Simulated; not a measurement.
# Bi4La2Au2As, LDA: a self-consistent calculation at fixed positions

Program: an electronic-structure code (development build), plane waves with its own PAW datasets. The cell is a crystal's, with a point defect. It was generated, and needn't be a real material.

## Input

Lengths are in Å, energies in eV and positions fractional. Keys for the starting density, mixing and convergence are left out.

```yaml
crystal:
  lattice:
    - [4.833427, -0.02936, -0.020403]
    - [-0.02936, 4.801261, 0.037676]
    - [-0.043852, 0.080975, 10.375968]
  atoms:
    - { symbol: Bi, position: [0.251273, 0.201739, 0.830321] }
    - { symbol: Bi, position: [0.685421, 0.74199, 0.203899] }
    - { symbol: La, position: [0.767232, 0.76024, 0.782067] }
    - { symbol: La, position: [0.304322, 0.227862, 0.240291] }
    - { symbol: Bi, position: [0.711796, 0.303442, 0.479745] }
    - { symbol: Bi, position: [0.267356, 0.767769, 0.502414] }
    - { symbol: Au, position: [0.783872, 0.223359, 0.012757] }
    - { symbol: Au, position: [0.233402, 0.743905, 0.01601] }
    - { symbol: As, position: [0.898645, 0.773457, 0.385402] }
kpoints:
  mp_grid: { grid: [4, 4, 2], shift: [0.0, 0.5, 0.5] }
magnetization:
  spin_polarized: false
scf:
  occupations: { method: cold, width: 0.0168 }
  lower_state_search: "off"
hamiltonian:
  pseudopotentials: { kind: paw }
  xc: lda
basis:
  ecutwfc: 420
```

## Result

- Free energy: -90996.7005 eV per cell, -10110.7445 eV per atom (its zero depends on the PAW datasets)
- Energy extrapolated to zero smearing: -90996.7006 eV per cell
- Valence electrons: 135
- k-points at the start of the run: 16
- Spin: not polarised

Electrons near each atom are the smooth valence density's integral over a sphere (radii in Å: Bi 1.40, La 1.40, Au 1.40, As 1.40). The spheres may overlap, only waves up to 11 Å⁻¹ are summed, and the values aren't ionic charges.

| Atom | Electrons |
|---|---|
| Bi 1 | 12.91 |
| Bi 2 | 13.34 |
| La 3 | 8.14 |
| La 4 | 8.29 |
| Bi 5 | 13.00 |
| Bi 6 | 13.25 |
| Au 7 | 17.78 |
| Au 8 | 17.81 |
| As 9 | 15.21 |

Long-wave Fourier components of the smooth valence density, as its integral over the cell times exp(-iG·r), in electrons:

| h k l | d, Å | Re | Im |
|---|---|---|---|
| 0 0 1 | 10.375 | 10.8 | -15.7 |
| 0 0 2 | 5.187 | 26.0 | 15.2 |
| 1 0 0 | 4.833 | 4.83 | 6.33 |
| 0 1 0 | 4.801 | 5.64 | 13.6 |
| 1 0 -1 | 4.395 | -12.7 | -7.23 |
| 0 1 1 | 4.383 | 17.9 | -8.47 |
| 1 0 1 | 4.367 | 12.4 | -6.42 |
| 0 1 -1 | 4.331 | -9.02 | -12.4 |
| 0 1 2 | 3.551 | -0.07 | 2.89 |
| 1 0 -2 | 3.551 | 6.27 | -11.7 |
| 1 0 2 | 3.522 | 6.65 | 8.12 |
| 0 1 -2 | 3.496 | -4.13 | -3.59 |
| 0 0 3 | 3.458 | -5.93 | -13.0 |
| 1 -1 0 | 3.427 | -7.84 | -10.8 |

This state isn't known to be the ground state.
